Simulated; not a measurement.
# Na2Cr2S4, r2SCAN: a self-consistent calculation at fixed positions

Program: an electronic-structure code (development build), plane waves with its own PAW datasets. The cell matches entry 9012108 of the Crystallography Open Database, at 0.979 times its volume per atom.

## Input

Lengths are in Å, energies in eV and positions fractional. Keys for the starting density, mixing and convergence are left out.

```yaml
crystal:
  lattice:
    - [0.0, 2.03868259, 12.8192177]
    - [-1.76554686, -1.0193413, 12.8192177]
    - [1.76554686, -1.0193413, 12.8192177]
  atoms:
    - { symbol: Na, position: [0.25, 0.25, 0.25], spin: 0.0 }
    - { symbol: Na, position: [0.75, 0.75, 0.75], spin: 0.0 }
    - { symbol: Cr, position: [0.0, 0.0, 0.0], spin: 3.0 }
    - { symbol: Cr, position: [0.5, 0.5, 0.5], spin: -3.0 }
    - { symbol: S, position: [0.13335, 0.13335, 0.13335], spin: 0.0 }
    - { symbol: S, position: [0.63335, 0.63335, 0.63335], spin: 0.0 }
    - { symbol: S, position: [0.36665, 0.36665, 0.36665], spin: 0.0 }
    - { symbol: S, position: [0.86665, 0.86665, 0.86665], spin: 0.0 }
kpoints:
  mp_grid: { grid: [6, 6, 6], shift: [0.0, 0.0, 0.0] }
magnetization:
  spin_polarized: true
scf:
  occupations: { method: fermi_dirac }
hamiltonian:
  pseudopotentials: { kind: paw }
  xc: r2scan
basis:
  ecutwfc: 500
```

## Result

- Free energy: -13376.0227 eV per cell, -1672.0028 eV per atom (its zero depends on the PAW datasets)
- Energy extrapolated to zero smearing: -13376.0227 eV per cell
- Valence electrons: 70
- k-points at the start of the run: 32
- Spin: collinear
- Total spin moment of the cell: about 0.0 μB

Electrons near each atom are the smooth valence density's integral over a sphere (radii in Å: Na 1.40, Cr 1.40, S 1.32). The spheres may overlap, only waves up to 11 Å⁻¹ are summed, and the values aren't ionic charges. The spin moments are the program's own, from other spheres that don't overlap.

| Atom | Electrons | Spin moment, μB |
|---|---|---|
| Na 1 | 8.34 | 0.00 |
| Na 2 | 8.34 | 0.00 |
| Cr 3 | 13.39 | 2.77 |
| Cr 4 | 13.39 | -2.77 |
| S 5 | 5.50 | 0.05 |
| S 6 | 5.50 | -0.05 |
| S 7 | 5.50 | -0.05 |
| S 8 | 5.50 | 0.05 |

Long-wave Fourier components of the smooth valence density, as its integral over the cell times exp(-iG·r), in electrons:

| h k l | d, Å | Re | Im |
|---|---|---|---|
| 2 2 2 | 6.410 | 15.0 | 0.00 |
| 4 4 4 | 3.205 | 23.4 | 0.00 |
| 1 0 1 | 3.020 | 4.28 | 0.00 |
| 1 1 0 | 3.020 | 4.28 | 0.00 |
| 0 1 1 | 3.020 | 4.28 | 0.00 |
| 1 2 1 | 2.914 | 21.5 | 0.00 |
| 1 1 2 | 2.914 | 21.5 | 0.00 |
| 2 1 1 | 2.914 | 21.5 | 0.00 |
| 3 3 2 | 2.580 | 36.4 | 0.00 |
| 3 2 3 | 2.580 | 36.4 | 0.00 |
| 2 3 3 | 2.580 | 36.4 | 0.00 |
| 3 4 3 | 2.393 | 0.59 | 0.00 |
| 3 3 4 | 2.393 | 0.59 | 0.00 |
| 4 3 3 | 2.393 | 0.59 | 0.00 |

This state isn't known to be the ground state.
